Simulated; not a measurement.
# Er2Fe4, a composed functional: a self-consistent calculation at fixed positions

Program: an electronic-structure code (development build), plane waves with its own PAW datasets. The cell is a known structure type with other elements put in, then strained and with its atoms displaced. It was generated, and needn't be a real material.

## Input

Lengths are in Å, energies in eV and positions fractional. Keys for the starting density, mixing and convergence are left out.

```yaml
crystal:
  lattice:
    - [0.025516, 3.532539, 3.631256]
    - [3.622893, 0.054304, 3.602468]
    - [3.616822, 3.497681, 0.060375]
  atoms:
    - { symbol: Er, position: [0.992342, 2.5e-05, 0.0003] }
    - { symbol: Er, position: [0.256082, 0.256428, 0.233747] }
    - { symbol: Fe, position: [0.615259, 0.623411, 0.62915] }
    - { symbol: Fe, position: [0.12245, 0.624022, 0.624301] }
    - { symbol: Fe, position: [0.636068, 0.625404, 0.114239] }
    - { symbol: Fe, position: [0.634072, 0.122195, 0.620538] }
kpoints:
  mp_grid: { grid: [4, 5, 5], shift: [0.5, 0.5, 0.0] }
magnetization:
  spin_polarized: false
scf:
  occupations: { method: gaussian, width: 0.0216 }
  lower_state_search: standard
hamiltonian:
  pseudopotentials: { kind: paw }
  xc: { exchange: r2scan, correlation: pbe }
basis:
  ecutwfc: 500
```

## Result

- Free energy: -42126.1083 eV per cell, -7021.0180 eV per atom (its zero depends on the PAW datasets)
- Energy extrapolated to zero smearing: -42126.1042 eV per cell
- Valence electrons: 108
- k-points at the start of the run: 50
- Spin: not polarised

Electrons near each atom are the smooth valence density's integral over a sphere (radii in Å: Er 1.40, Fe 1.40). The spheres may overlap, only waves up to 11 Å⁻¹ are summed, and the values aren't ionic charges.

| Atom | Electrons |
|---|---|
| Er 1 | 20.18 |
| Er 2 | 20.19 |
| Fe 3 | 15.90 |
| Fe 4 | 15.90 |
| Fe 5 | 15.91 |
| Fe 6 | 15.91 |

Long-wave Fourier components of the smooth valence density, as its integral over the cell times exp(-iG·r), in electrons:

| h k l | d, Å | Re | Im |
|---|---|---|---|
| 1 1 1 | 4.164 | -2.30 | -0.43 |
| 1 0 0 | 4.125 | -1.41 | 3.11 |
| 0 1 0 | 4.079 | -2.22 | 1.61 |
| 0 0 1 | 4.071 | 0.75 | 2.22 |
| 0 1 1 | 3.607 | -1.44 | -1.08 |
| 1 1 0 | 3.586 | 0.24 | 2.10 |
| 1 0 1 | 3.487 | -0.14 | -0.28 |
| 1 2 1 | 2.554 | 25.7 | 0.00 |
| 1 0 -1 | 2.532 | 25.4 | 0.16 |
| 2 1 1 | 2.532 | 25.5 | -1.97 |
| 1 1 2 | 2.514 | 25.3 | 1.78 |
| 1 -1 0 | 2.500 | 25.3 | 1.13 |
| 0 1 -1 | 2.469 | 24.9 | -0.56 |
| 1 2 2 | 2.181 | 25.5 | -22.9 |

This state isn't known to be the ground state.
